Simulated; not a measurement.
# Na2Nb2Ga2O10, PBE: a self-consistent calculation at fixed positions

Program: an electronic-structure code (development build), plane waves with its own PAW datasets. The cell is a known structure type with other elements put in, at an estimated volume. It was generated, and needn't be a real material.

## Input

Lengths are in Å, energies in eV and positions fractional. Keys for the starting density, mixing and convergence are left out.

```yaml
crystal:
  lattice:
    - [3.418952, 4.45601, 0.0]
    - [3.418952, -4.45601, 0.0]
    - [3.110987, 0.0, -6.714933]
  atoms:
    - { symbol: Na, position: [0.32594, 0.67406, 0.25] }
    - { symbol: Na, position: [0.67406, 0.32594, 0.75] }
    - { symbol: Nb, position: [0.0, 0.0, 0.0] }
    - { symbol: Nb, position: [0.0, 0.0, 0.5] }
    - { symbol: Ga, position: [0.31758, 0.68242, 0.75] }
    - { symbol: Ga, position: [0.68242, 0.31758, 0.25] }
    - { symbol: O, position: [0.06634, 0.93366, 0.25] }
    - { symbol: O, position: [0.93366, 0.06634, 0.75] }
    - { symbol: O, position: [0.63408, 0.75742, 0.58882] }
    - { symbol: O, position: [0.24258, 0.36592, 0.91118] }
    - { symbol: O, position: [0.36592, 0.24258, 0.41118] }
    - { symbol: O, position: [0.75742, 0.63408, 0.08882] }
    - { symbol: O, position: [0.30306, 0.89238, 0.88763] }
    - { symbol: O, position: [0.10762, 0.69694, 0.61237] }
    - { symbol: O, position: [0.69694, 0.10762, 0.11237] }
    - { symbol: O, position: [0.89238, 0.30306, 0.38763] }
kpoints:
  mp_grid: { grid: [4, 4, 3], shift: [0.0, 0.0, 0.0] }
magnetization:
  spin_polarized: false
scf:
  occupations: { method: gaussian, width: 0.0206 }
  lower_state_search: "off"
hamiltonian:
  pseudopotentials: { kind: paw }
  xc: pbe
basis:
  ecutwfc: 420
```

## Result

- Free energy: -25323.1493 eV per cell, -1582.6968 eV per atom (its zero depends on the PAW datasets)
- Energy extrapolated to zero smearing: -25323.1469 eV per cell
- Valence electrons: 130
- k-points at the start of the run: 17
- Spin: not polarised

Electrons near each atom are the smooth valence density's integral over a sphere (radii in Å: Na 1.40, Nb 1.40, Ga 1.40, O 0.95). The spheres may overlap, only waves up to 11 Å⁻¹ are summed, and the values aren't ionic charges.

| Atom | Electrons |
|---|---|
| Na 1 | 8.31 |
| Na 2 | 8.31 |
| Nb 3 | 12.08 |
| Nb 4 | 12.08 |
| Ga 5 | 14.35 |
| Ga 6 | 14.35 |
| O 7 | 5.76 |
| O 8 | 5.76 |
| O 9 | 5.75 |
| O 10 | 5.75 |
| O 11 | 5.75 |
| O 12 | 5.75 |
| O 13 | 5.75 |
| O 14 | 5.75 |
| O 15 | 5.75 |
| O 16 | 5.75 |

Long-wave Fourier components of the smooth valence density, as its integral over the cell times exp(-iG·r), in electrons:

| h k l | d, Å | Re | Im |
|---|---|---|---|
| 0 1 0 | 5.092 | 11.6 | 0.00 |
| 1 0 0 | 5.092 | 11.6 | 0.00 |
| 0 1 1 | 4.965 | -11.6 | 0.00 |
| 1 0 1 | 4.965 | 11.6 | 0.00 |
| 1 -1 0 | 4.456 | -0.25 | 0.00 |
| 1 -1 1 | 3.713 | -11.0 | 0.00 |
| 1 -1 -1 | 3.713 | 11.0 | 0.00 |
| 0 1 -1 | 3.515 | 14.8 | 0.00 |
| 1 0 -1 | 3.515 | -14.8 | 0.00 |
| 0 1 2 | 3.392 | 36.5 | 0.00 |
| 1 0 2 | 3.392 | 36.5 | 0.00 |
| 0 0 2 | 3.357 | -16.2 | 0.00 |
| 1 1 0 | 3.102 | 46.5 | 0.00 |
| 1 1 2 | 2.989 | -25.7 | 0.00 |

This state isn't known to be the ground state.
